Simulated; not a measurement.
# Ba2MnBrO2, BLYP with spin-orbit coupling: a self-consistent calculation at fixed positions

Program: an electronic-structure code (development build), plane waves with its own PAW datasets. The cell is a known structure type with other elements put in, at an estimated volume. It was generated, and needn't be a real material.

## Input

Lengths are in Å, energies in eV and positions fractional. Keys for the starting density, mixing and convergence are left out.

```yaml
crystal:
  lattice:
    - [4.257575, 0.0, 0.0]
    - [-2.128788, 3.687173, 0.0]
    - [-2.128788, 1.229058, 9.752005]
  atoms:
    - { symbol: Ba, position: [0.7475, 0.2525, 0.2425] }
    - { symbol: Ba, position: [0.2525, 0.7475, 0.7575] }
    - { symbol: Mn, position: [0.5, 0.5, 0.5], spin: 4.5, spin_axis: [-0.21167, 0.12221, 0.96967] }
    - { symbol: Br, position: [0.0, 0.0, 0.0] }
    - { symbol: O, position: [0.439, 0.561, 0.317] }
    - { symbol: O, position: [0.561, 0.439, 0.683] }
kpoints:
  mp_grid: { grid: [5, 5, 2], shift: [0.0, 0.0, 0.5] }
magnetization:
  noncollinear: true
  spin_orbit: true
scf:
  occupations: { method: fermi_dirac }
hamiltonian:
  pseudopotentials: { kind: paw_fr }
  xc: blyp
basis:
  ecutwfc: 420
```

## Result

- Free energy: -19794.5812 eV per cell, -3299.0969 eV per atom (its zero depends on the PAW datasets)
- Energy extrapolated to zero smearing: -19794.5701 eV per cell
- Valence electrons: 54
- k-points at the start of the run: 25
- Spin: spinor wavefunctions
- Total spin moment of the cell: about (-0.1, 0.0, 4.0) μB

Electrons near each atom are the smooth valence density's integral over a sphere (radii in Å: Ba 1.40, Mn 1.40, Br 1.40, O 0.95). The spheres may overlap, only waves up to 11 Å⁻¹ are summed, and the values aren't ionic charges. The spin moments are the program's own, under a smooth weight round each atom that overlaps its neighbours', so an atom can show some of a neighbour's spin and they needn't add up to the total.

| Atom | Electrons | Spin moment (x, y, z), μB |
|---|---|---|
| Ba 1 | 7.42 | 0.00, 0.00, 0.01 |
| Ba 2 | 7.42 | 0.00, 0.00, 0.01 |
| Mn 3 | 15.08 | -0.05, 0.03, 3.40 |
| Br 4 | 6.14 | 0.00, 0.00, 0.00 |
| O 5 | 5.74 | -0.01, 0.00, 0.36 |
| O 6 | 5.74 | -0.01, 0.00, 0.36 |

Long-wave Fourier components of the smooth valence density, as its integral over the cell times exp(-iG·r), in electrons:

| h k l | d, Å | Re | Im |
|---|---|---|---|
| 0 0 1 | 9.752 | -11.9 | 0.00 |
| 0 0 2 | 4.876 | -2.11 | 0.00 |
| 0 1 0 | 3.658 | -17.2 | 0.00 |
| 1 -1 -1 | 3.658 | -17.2 | 0.00 |
| 1 0 0 | 3.658 | -17.2 | 0.00 |
| 0 1 1 | 3.575 | 13.3 | 0.00 |
| 1 -1 0 | 3.575 | 13.3 | 0.00 |
| 1 0 -1 | 3.575 | 13.3 | 0.00 |
| 0 1 -1 | 3.292 | 22.7 | 0.00 |
| 1 -1 -2 | 3.292 | 22.7 | 0.00 |
| 1 0 1 | 3.292 | 22.7 | 0.00 |
| 0 0 3 | 3.251 | 0.47 | 0.00 |
| 0 1 2 | 3.119 | -4.78 | 0.00 |
| 1 -1 1 | 3.119 | -4.78 | 0.00 |

This state isn't known to be the ground state.
